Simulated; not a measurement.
# MnPt, a composed functional: a self-consistent calculation at fixed positions

Program: an electronic-structure code (development build), plane waves with its own PAW datasets. The cell matches entry 1522760 of the Crystallography Open Database, at 1.008 times its volume per atom.

## Input

Lengths are in Å, energies in eV and positions fractional. Keys for the starting density, mixing and convergence are left out.

```yaml
crystal:
  lattice:
    - [2.834595, 0.0, 0.0]
    - [0.0, 2.834595, 0.0]
    - [0.0, 0.0, 3.678857]
  atoms:
    - { symbol: Mn, position: [0.0, 0.0, 0.0] }
    - { symbol: Pt, position: [0.5, 0.5, 0.5] }
kpoints:
  mp_grid: { grid: [4, 4, 3], shift: [0, 0, 0] }
magnetization:
  spin_polarized: false
scf:
  occupations: { method: fermi_dirac }
hamiltonian:
  pseudopotentials: { kind: paw }
  xc:
    exchange: pbe
    correlation: pbe
    exx: { coeff: 0.196, omega: 0.2 }
basis:
  ecutwfc: 420
```

## Result

The hybrid ran on the mesh above. Its free energy and density were then corrected to a 6×6×5 mesh, by adding the change that a PBE run showed between the two meshes.

- Free energy: -16420.8668 eV per cell, -8210.4334 eV per atom (its zero depends on the PAW datasets)
- Valence electrons: 33
- k-points at the start of the run: 12
- Spin: not polarised

Electrons near each atom are the smooth valence density's integral over a sphere (radii in Å: Mn 1.40, Pt 1.40). The spheres may overlap, only waves up to 11 Å⁻¹ are summed, and the values aren't ionic charges.

| Atom | Electrons |
|---|---|
| Mn 1 | 14.43 |
| Pt 2 | 17.03 |

Long-wave Fourier components of the smooth valence density, as its integral over the cell times exp(-iG·r), in electrons:

| h k l | d, Å | Re | Im |
|---|---|---|---|
| 0 0 1 | 3.679 | -1.14 | 0.00 |
| 0 1 0 | 2.835 | -0.24 | 0.00 |
| 1 0 0 | 2.835 | -0.24 | 0.00 |
| 0 1 1 | 2.245 | 15.9 | 0.00 |
| 0 1 -1 | 2.245 | 15.9 | 0.00 |
| 1 0 1 | 2.245 | 15.9 | 0.00 |
| 1 0 -1 | 2.245 | 15.9 | 0.00 |
| 1 1 0 | 2.004 | 13.9 | 0.00 |
| 1 -1 0 | 2.004 | 13.9 | 0.00 |
| 0 0 2 | 1.839 | 12.1 | 0.00 |
| 1 1 1 | 1.760 | 1.50 | 0.00 |
| 1 1 -1 | 1.760 | 1.50 | 0.00 |
| 1 -1 1 | 1.760 | 1.50 | 0.00 |
| 1 -1 -1 | 1.760 | 1.50 | 0.00 |

This state isn't known to be the ground state.
